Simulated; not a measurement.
# Fe2Al4O8, r2SCAN: a self-consistent calculation at fixed positions

Program: an electronic-structure code (development build), plane waves with its own PAW datasets. The cell is strained, with displaced atoms. It was generated, and needn't be a real material.

## Input

Lengths are in Å, energies in eV and positions fractional. Keys for the starting density, mixing and convergence are left out.

```yaml
crystal:
  lattice:
    - [0.028699, 4.128409, 4.070633]
    - [4.131975, -0.060957, 4.16029]
    - [3.900815, 3.986906, 0.170203]
  atoms:
    - { symbol: Fe, position: [0.107212, 0.132187, 0.122483] }
    - { symbol: Fe, position: [0.907106, 0.894421, 0.829792] }
    - { symbol: Al, position: [0.534264, 0.465698, 0.499177] }
    - { symbol: Al, position: [0.994805, 0.484518, 0.507959] }
    - { symbol: Al, position: [0.487019, 0.483305, 0.031278] }
    - { symbol: Al, position: [0.492458, 0.996939, 0.517331] }
    - { symbol: O, position: [0.278585, 0.24033, 0.283666] }
    - { symbol: O, position: [0.31926, 0.762182, 0.685829] }
    - { symbol: O, position: [0.250851, 0.249307, 0.721182] }
    - { symbol: O, position: [0.724026, 0.294724, 0.730946] }
    - { symbol: O, position: [0.701659, 0.26935, 0.264234] }
    - { symbol: O, position: [0.718184, 0.760092, 0.706482] }
    - { symbol: O, position: [0.246261, 0.705775, 0.271547] }
    - { symbol: O, position: [0.753699, 0.752266, 0.25467] }
kpoints:
  mp_grid: { grid: [4, 4, 4], shift: [0.0, 0.0, 0.0] }
magnetization:
  spin_polarized: false
scf:
  occupations: { method: tetrahedron }
  lower_state_search: "off"
hamiltonian:
  pseudopotentials: { kind: paw }
  xc: r2scan
basis:
  ecutwfc: 500
```

## Result

- Free energy: -15690.8897 eV per cell, -1120.7778 eV per atom (its zero depends on the PAW datasets)
- Valence electrons: 92
- k-points at the start of the run: 36
- Spin: not polarised

Electrons near each atom are the smooth valence density's integral over a sphere (radii in Å: Fe 1.40, Al 1.40, O 0.95). The spheres may overlap, only waves up to 11 Å⁻¹ are summed, and the values aren't ionic charges.

| Atom | Electrons |
|---|---|
| Fe 1 | 16.16 |
| Fe 2 | 15.97 |
| Al 3 | 3.97 |
| Al 4 | 3.74 |
| Al 5 | 3.83 |
| Al 6 | 5.05 |
| O 7 | 5.95 |
| O 8 | 5.93 |
| O 9 | 5.95 |
| O 10 | 5.96 |
| O 11 | 5.99 |
| O 12 | 5.89 |
| O 13 | 5.84 |
| O 14 | 5.81 |

Long-wave Fourier components of the smooth valence density, as its integral over the cell times exp(-iG·r), in electrons:

| h k l | d, Å | Re | Im |
|---|---|---|---|
| 0 1 0 | 4.811 | 14.8 | -2.01 |
| 1 1 1 | 4.715 | -7.89 | -0.07 |
| 1 0 0 | 4.667 | 12.6 | -0.66 |
| 0 0 1 | 4.454 | 5.84 | 1.73 |
| 1 0 1 | 4.083 | 1.60 | 0.25 |
| 1 1 0 | 4.023 | 3.97 | -1.21 |
| 0 1 1 | 3.992 | -2.10 | 0.09 |
| 1 2 1 | 2.931 | -23.1 | 2.80 |
| 1 -1 0 | 2.930 | 23.3 | -0.35 |
| 2 1 1 | 2.898 | -23.9 | -1.92 |
| 0 1 -1 | 2.834 | 21.2 | -6.89 |
| 1 1 2 | 2.784 | -23.2 | -4.15 |
| 1 0 -1 | 2.745 | 22.2 | -1.07 |
| 1 -1 1 | 2.489 | 12.2 | 2.54 |

This state isn't known to be the ground state.
